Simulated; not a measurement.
# PbK2S2O8F, PBE: a self-consistent calculation at fixed positions

Program: an electronic-structure code (development build), plane waves with its own PAW datasets. The cell is a crystal's, with a point defect. It was generated, and needn't be a real material.

## Input

Lengths are in Å, energies in eV and positions fractional. Keys for the starting density, mixing and convergence are left out.

```yaml
crystal:
  lattice:
    - [1.986881, -5.119611, 0.001498]
    - [-0.023748, 2.938441, -4.593909]
    - [5.545613, 5.10393, 0.027381]
  atoms:
    - { symbol: Pb, position: [0.983324, 0.992063, 0.997579] }
    - { symbol: K, position: [0.238319, 0.789661, 0.63468] }
    - { symbol: K, position: [0.809765, 0.256576, 0.366795] }
    - { symbol: S, position: [0.415991, 0.575529, 0.210646] }
    - { symbol: S, position: [0.572949, 0.367872, 0.796669] }
    - { symbol: O, position: [0.362438, 0.653078, 0.00628] }
    - { symbol: O, position: [0.673078, 0.330743, 0.99715] }
    - { symbol: O, position: [0.301427, 0.22667, 0.319075] }
    - { symbol: O, position: [0.752502, 0.705917, 0.304936] }
    - { symbol: O, position: [0.269027, 0.709664, 0.299653] }
    - { symbol: O, position: [0.733125, 0.751169, 0.70928] }
    - { symbol: O, position: [0.726668, 0.268292, 0.690771] }
    - { symbol: O, position: [0.28055, 0.262984, 0.689391] }
    - { symbol: F, position: [0.451256, 0.402989, 0.033791] }
kpoints:
  mp_grid: { grid: [4, 4, 3], shift: [0.0, 0.0, 0.0] }
magnetization:
  spin_polarized: false
scf:
  occupations: { method: gaussian, width: 0.1999 }
  lower_state_search: "off"
hamiltonian:
  pseudopotentials: { kind: paw }
  xc: pbe
basis:
  ecutwfc: 420
```

## Result

- Free energy: -22122.0515 eV per cell, -1580.1465 eV per atom (its zero depends on the PAW datasets)
- Energy extrapolated to zero smearing: -22121.9962 eV per cell
- Valence electrons: 99
- k-points at the start of the run: 26
- Spin: not polarised

Electrons near each atom are the smooth valence density's integral over a sphere (radii in Å: Pb 1.40, K 1.40, S 1.32, O 0.95, F 0.96). The spheres may overlap, only waves up to 11 Å⁻¹ are summed, and the values aren't ionic charges.

| Atom | Electrons |
|---|---|
| Pb 1 | 11.80 |
| K 2 | 7.92 |
| K 3 | 7.94 |
| S 4 | 8.66 |
| S 5 | 9.22 |
| O 6 | 6.10 |
| O 7 | 6.12 |
| O 8 | 5.71 |
| O 9 | 5.79 |
| O 10 | 5.63 |
| O 11 | 5.61 |
| O 12 | 5.66 |
| O 13 | 5.98 |
| F 14 | 6.91 |

Long-wave Fourier components of the smooth valence density, as its integral over the cell times exp(-iG·r), in electrons:

| h k l | d, Å | Re | Im |
|---|---|---|---|
| 0 0 1 | 6.849 | 10.1 | -1.22 |
| 1 -1 -1 | 4.621 | 8.25 | 1.91 |
| 1 0 0 | 4.617 | -10.0 | -0.39 |
| 0 1 0 | 4.597 | -8.05 | -4.79 |
| 1 -1 0 | 4.313 | 12.3 | -4.29 |
| 1 0 -1 | 4.313 | 0.78 | 0.90 |
| 0 1 1 | 4.270 | 1.51 | 2.43 |
| 0 1 -1 | 3.483 | -5.25 | -5.76 |
| 1 -1 -2 | 3.481 | 2.67 | 2.78 |
| 1 0 1 | 3.478 | -7.55 | 0.48 |
| 0 0 2 | 3.425 | -5.09 | -1.42 |
| 1 0 -2 | 3.112 | 11.3 | -4.70 |
| 1 -1 1 | 3.111 | 19.3 | -0.46 |
| 0 1 2 | 3.086 | 8.95 | -3.26 |

This state isn't known to be the ground state.
